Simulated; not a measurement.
# F5BaPb, PBEsol: a self-consistent calculation at fixed positions

Program: an electronic-structure code (development build), plane waves with its own PAW datasets. The cell is a crystal's, with a point defect. It was generated, and needn't be a real material.

## Input

Lengths are in Å, energies in eV and positions fractional. Keys for the starting density, mixing and convergence are left out.

```yaml
crystal:
  lattice:
    - [4.963398, 0.012371, -0.030193]
    - [-0.577982, 4.886337, -0.02713]
    - [-0.621628, -0.691647, 4.860346]
  atoms:
    - { symbol: F, position: [0.851173, 0.271956, 0.253611] }
    - { symbol: F, position: [0.292942, 0.853028, 0.291383] }
    - { symbol: F, position: [0.758103, 0.756398, 0.140941] }
    - { symbol: F, position: [0.73629, 0.10834, 0.746379] }
    - { symbol: F, position: [0.120446, 0.703683, 0.727343] }
    - { symbol: Ba, position: [0.512558, 0.500414, 0.503049] }
    - { symbol: Pb, position: [0.010085, 0.015388, 0.01458] }
kpoints:
  mp_grid: { grid: [4, 4, 4], shift: [0.5, 0.0, 0.0] }
magnetization:
  spin_polarized: false
scf:
  occupations: { method: methfessel_paxton, width: 0.0396 }
  lower_state_search: "off"
hamiltonian:
  pseudopotentials: { kind: paw }
  xc: pbesol
basis:
  ecutwfc: 420
```

## Result

- Free energy: -21622.1409 eV per cell, -3088.8773 eV per atom (its zero depends on the PAW datasets)
- Energy extrapolated to zero smearing: -21622.1408 eV per cell
- Valence electrons: 59
- k-points at the start of the run: 32
- Spin: not polarised

Electrons near each atom are the smooth valence density's integral over a sphere (radii in Å: F 0.96, Ba 1.40, Pb 1.40). The spheres may overlap, only waves up to 11 Å⁻¹ are summed, and the values aren't ionic charges.

| Atom | Electrons |
|---|---|
| F 1 | 6.78 |
| F 2 | 6.70 |
| F 3 | 6.78 |
| F 4 | 6.77 |
| F 5 | 6.68 |
| Ba 6 | 7.36 |
| Pb 7 | 12.81 |

Long-wave Fourier components of the smooth valence density, as its integral over the cell times exp(-iG·r), in electrons:

| h k l | d, Å | Re | Im |
|---|---|---|---|
| 1 0 0 | 4.875 | 10.8 | 7.19 |
| 0 0 1 | 4.852 | 5.38 | -5.73 |
| 0 1 0 | 4.835 | 10.6 | 6.39 |
| 1 0 -1 | 3.728 | 11.6 | 3.95 |
| 0 1 -1 | 3.708 | 11.6 | 1.88 |
| 1 -1 0 | 3.690 | -0.84 | 1.80 |
| 1 1 0 | 3.223 | 19.3 | 0.10 |
| 1 0 1 | 3.208 | 13.5 | 5.12 |
| 0 1 1 | 3.198 | 12.4 | 0.34 |
| 1 1 -1 | 2.967 | 16.1 | -2.38 |
| 1 -1 -1 | 2.938 | 10.2 | 4.77 |
| 1 -1 1 | 2.936 | 8.98 | -2.38 |
| 1 1 1 | 2.470 | -15.8 | 1.58 |
| 2 0 0 | 2.438 | -6.80 | 0.76 |

This state isn't known to be the ground state.
